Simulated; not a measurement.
# DyC2Ni, PBE: a self-consistent calculation at fixed positions

Program: an electronic-structure code (development build), plane waves with its own PAW datasets. The cell matches entry 1540777 of the Crystallography Open Database, at 1.004 times its volume per atom.

## Input

Lengths are in Å, energies in eV and positions fractional. Keys for the starting density, mixing and convergence are left out.

```yaml
crystal:
  lattice:
    - [-3.556935, 0.0, 0.0]
    - [0.0, -2.248119, 3.013181]
    - [0.0, 2.248119, 3.013181]
  atoms:
    - { symbol: Dy, position: [0.0, 0.0, 0.0] }
    - { symbol: C, position: [0.5, 0.145, 0.453] }
    - { symbol: C, position: [0.5, 0.453, 0.145] }
    - { symbol: Ni, position: [0.5, 0.622, 0.622] }
kpoints:
  mp_grid: { grid: [5, 5, 5], shift: [0.5, 0.0, 0.0] }
magnetization:
  spin_polarized: false
scf:
  occupations: { method: fermi_dirac }
  lower_state_search: "off"
hamiltonian:
  pseudopotentials: { kind: paw }
  xc: pbe
basis:
  ecutwfc: 420
```

## Result

- Free energy: -16944.4954 eV per cell, -4236.1238 eV per atom (its zero depends on the PAW datasets)
- Energy extrapolated to zero smearing: -16944.1137 eV per cell
- Valence electrons: 46
- k-points at the start of the run: 27
- Spin: not polarised

Electrons near each atom are the smooth valence density's integral over a sphere (radii in Å: Dy 1.40, C 1.06, Ni 1.38). The spheres may overlap, only waves up to 11 Å⁻¹ are summed, and the values aren't ionic charges.

| Atom | Electrons |
|---|---|
| Dy 1 | 18.00 |
| C 2 | 4.22 |
| C 3 | 4.22 |
| Ni 4 | 18.48 |

Long-wave Fourier components of the smooth valence density, as its integral over the cell times exp(-iG·r), in electrons:

| h k l | d, Å | Re | Im |
|---|---|---|---|
| 0 0 1 | 3.604 | 2.73 | 7.26 |
| 0 1 0 | 3.604 | 2.73 | 7.26 |
| 1 0 0 | 3.557 | -5.95 | 0.00 |
| 0 1 1 | 3.013 | 9.31 | -10.9 |
| 1 0 1 | 2.531 | 20.6 | -6.56 |
| 1 0 -1 | 2.531 | 20.6 | 6.56 |
| 1 1 0 | 2.531 | 20.6 | -6.56 |
| 1 -1 0 | 2.531 | 20.6 | 6.56 |
| 1 1 1 | 2.299 | 12.3 | 9.74 |
| 1 -1 -1 | 2.299 | 12.3 | -9.74 |
| 0 1 -1 | 2.248 | 20.1 | 0.00 |
| 1 1 -1 | 1.900 | -1.09 | 0.00 |
| 1 -1 1 | 1.900 | -1.09 | 0.00 |
| 0 1 2 | 1.834 | 15.0 | 7.89 |

This state isn't known to be the ground state.
